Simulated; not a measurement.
# SmNi2Si2, PBE +U with spin-orbit coupling: a self-consistent calculation at fixed positions

Program: an electronic-structure code (development build), plane waves with its own PAW datasets. The cell is strained, with displaced atoms. It was generated, and needn't be a real material.

## Input

Lengths are in Å, energies in eV and positions fractional. Keys for the starting density, mixing and convergence are left out.

```yaml
crystal:
  lattice:
    - [-0.023467, 4.17421, 0.088794]
    - [3.943372, -0.023467, -0.003824]
    - [1.964534, 1.968994, -4.714306]
  atoms:
    - { symbol: Sm, position: [0.930886, 0.929654, 0.091965] }
    - { symbol: Ni, position: [0.779439, 0.209922, 0.440637] }
    - { symbol: Ni, position: [0.224776, 0.829076, 0.468754] }
    - { symbol: Si, position: [0.310427, 0.330072, 0.294005] }
    - { symbol: Si, position: [0.54567, 0.575694, 0.741767] }
kpoints:
  mp_grid: { grid: [5, 5, 4], shift: [0.0, 0.5, 0.0] }
magnetization:
  noncollinear: true
  spin_orbit: true
scf:
  occupations: { method: fermi_dirac }
hamiltonian:
  pseudopotentials: { kind: paw_fr }
  xc: pbe
  hubbard:
    projectors: all-electron-ortho-atomic
    sites: [{ species: Sm, l: f, u_eff: 4.01 }]
basis:
  ecutwfc: 420
```

## Result

- Free energy: -21200.3393 eV per cell, -4240.0679 eV per atom (its zero depends on the PAW datasets)
- Energy extrapolated to zero smearing: -21200.2537 eV per cell
- Valence electrons: 60
- k-points at the start of the run: 51
- Spin: spinor wavefunctions, with every site's spin moment under 0.01 μB

Electrons near each atom are the smooth valence density's integral over a sphere (radii in Å: Sm 1.40, Ni 1.38, Si 1.40). The spheres may overlap, only waves up to 11 Å⁻¹ are summed, and the values aren't ionic charges.

| Atom | Electrons |
|---|---|
| Sm 1 | 13.95 |
| Ni 2 | 18.31 |
| Ni 3 | 18.39 |
| Si 4 | 4.81 |
| Si 5 | 3.36 |

Eigenvalues of the Hubbard occupation matrices (spin and orbital together):

- Sm 1 4f: 0.01 0.01 0.01 0.01 0.01 0.01 0.01 0.01 0.75 0.75 0.97 0.97 0.98 0.98

Long-wave Fourier components of the smooth valence density, as its integral over the cell times exp(-iG·r), in electrons:

| h k l | d, Å | Re | Im |
|---|---|---|---|
| 0 0 1 | 4.753 | -21.2 | -15.6 |
| 1 0 0 | 3.882 | 12.4 | 3.21 |
| 1 0 1 | 3.760 | 6.15 | -2.83 |
| 0 1 1 | 3.644 | -4.82 | -3.89 |
| 0 1 0 | 3.640 | 17.8 | 2.34 |
| 1 -1 0 | 2.882 | -12.5 | -2.27 |
| 1 1 1 | 2.849 | -15.9 | -0.19 |
| 1 0 -1 | 2.578 | -1.41 | 8.72 |
| 1 -1 -1 | 2.499 | 25.3 | 0.35 |
| 1 1 0 | 2.475 | 28.2 | 2.06 |
| 0 1 2 | 2.472 | 17.8 | 1.11 |
| 1 0 2 | 2.472 | 6.06 | -4.43 |
| 0 1 -1 | 2.468 | -1.97 | 9.06 |
| 1 -1 1 | 2.431 | 25.5 | 4.53 |

A later search on this cell and these settings reached a lower state, so the state above isn't the ground state. An open f shell has many self-consistent states, and a run often ends in a higher one.
